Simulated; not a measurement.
# Ni2F4, PBE0: a self-consistent calculation at fixed positions

Program: an electronic-structure code (development build), plane waves with its own PAW datasets. The cell is a known structure type with other elements put in, at an estimated volume. It was generated, and needn't be a real material.

## Input

Lengths are in Å, energies in eV and positions fractional. Keys for the starting density, mixing and convergence are left out.

```yaml
crystal:
  lattice:
    - [4.73952459, 0.0, 0.0]
    - [0.0, 4.73952459, 0.0]
    - [0.0, 0.0, 3.20968553]
  atoms:
    - { symbol: Ni, position: [0.0, 0.0, 0.0], spin: 2.0 }
    - { symbol: Ni, position: [0.5, 0.5, 0.5], spin: -2.0 }
    - { symbol: F, position: [0.306, 0.306, 0.0] }
    - { symbol: F, position: [0.194, 0.806, 0.5] }
    - { symbol: F, position: [0.694, 0.694, 0.0] }
    - { symbol: F, position: [0.806, 0.194, 0.5] }
kpoints:
  mp_grid: { grid: [4, 4, 6], shift: [0, 0, 0] }
magnetization:
  spin_polarized: true
scf:
  occupations: { method: fermi_dirac, width: 0.1029 }
hamiltonian:
  pseudopotentials: { kind: paw }
  xc: pbe0
basis:
  ecutwfc: 420
```

## Result

- Free energy: -14911.8337 eV per cell, -2485.3056 eV per atom (its zero depends on the PAW datasets)
- Energy extrapolated to zero smearing: -14911.8337 eV per cell
- Valence electrons: 64
- k-points at the start of the run: 28
- Spin: collinear
- Total spin moment of the cell: about 0.0 μB

Electrons near each atom are the smooth valence density's integral over a sphere (radii in Å: Ni 1.38, F 0.96). The spheres may overlap, only waves up to 11 Å⁻¹ are summed, and the values aren't ionic charges. The spin moments are the program's own, from other spheres that don't overlap.

| Atom | Electrons | Spin moment, μB |
|---|---|---|
| Ni 1 | 17.28 | 1.78 |
| Ni 2 | 17.28 | -1.78 |
| F 3 | 6.77 | -0.03 |
| F 4 | 6.77 | 0.03 |
| F 5 | 6.77 | -0.03 |
| F 6 | 6.77 | 0.03 |

Long-wave Fourier components of the smooth valence density, as its integral over the cell times exp(-iG·r), in electrons:

| h k l | d, Å | Re | Im |
|---|---|---|---|
| 1 1 0 | 3.351 | 30.7 | 0.00 |
| 1 -1 0 | 3.351 | 30.7 | 0.00 |
| 0 1 1 | 2.658 | 18.2 | 0.00 |
| 0 1 -1 | 2.658 | 18.2 | 0.00 |
| 1 0 1 | 2.658 | 18.2 | 0.00 |
| 1 0 -1 | 2.658 | 18.2 | 0.00 |
| 0 2 0 | 2.370 | 9.38 | 0.00 |
| 2 0 0 | 2.370 | 9.38 | 0.00 |
| 1 1 1 | 2.318 | -16.3 | 0.00 |
| 1 1 -1 | 2.318 | -16.3 | 0.00 |
| 1 -1 1 | 2.318 | 16.3 | 0.00 |
| 1 -1 -1 | 2.318 | 16.3 | 0.00 |
| 1 2 0 | 2.120 | 10.3 | 0.00 |
| 1 -2 0 | 2.120 | -10.3 | 0.00 |

This state isn't known to be the ground state.
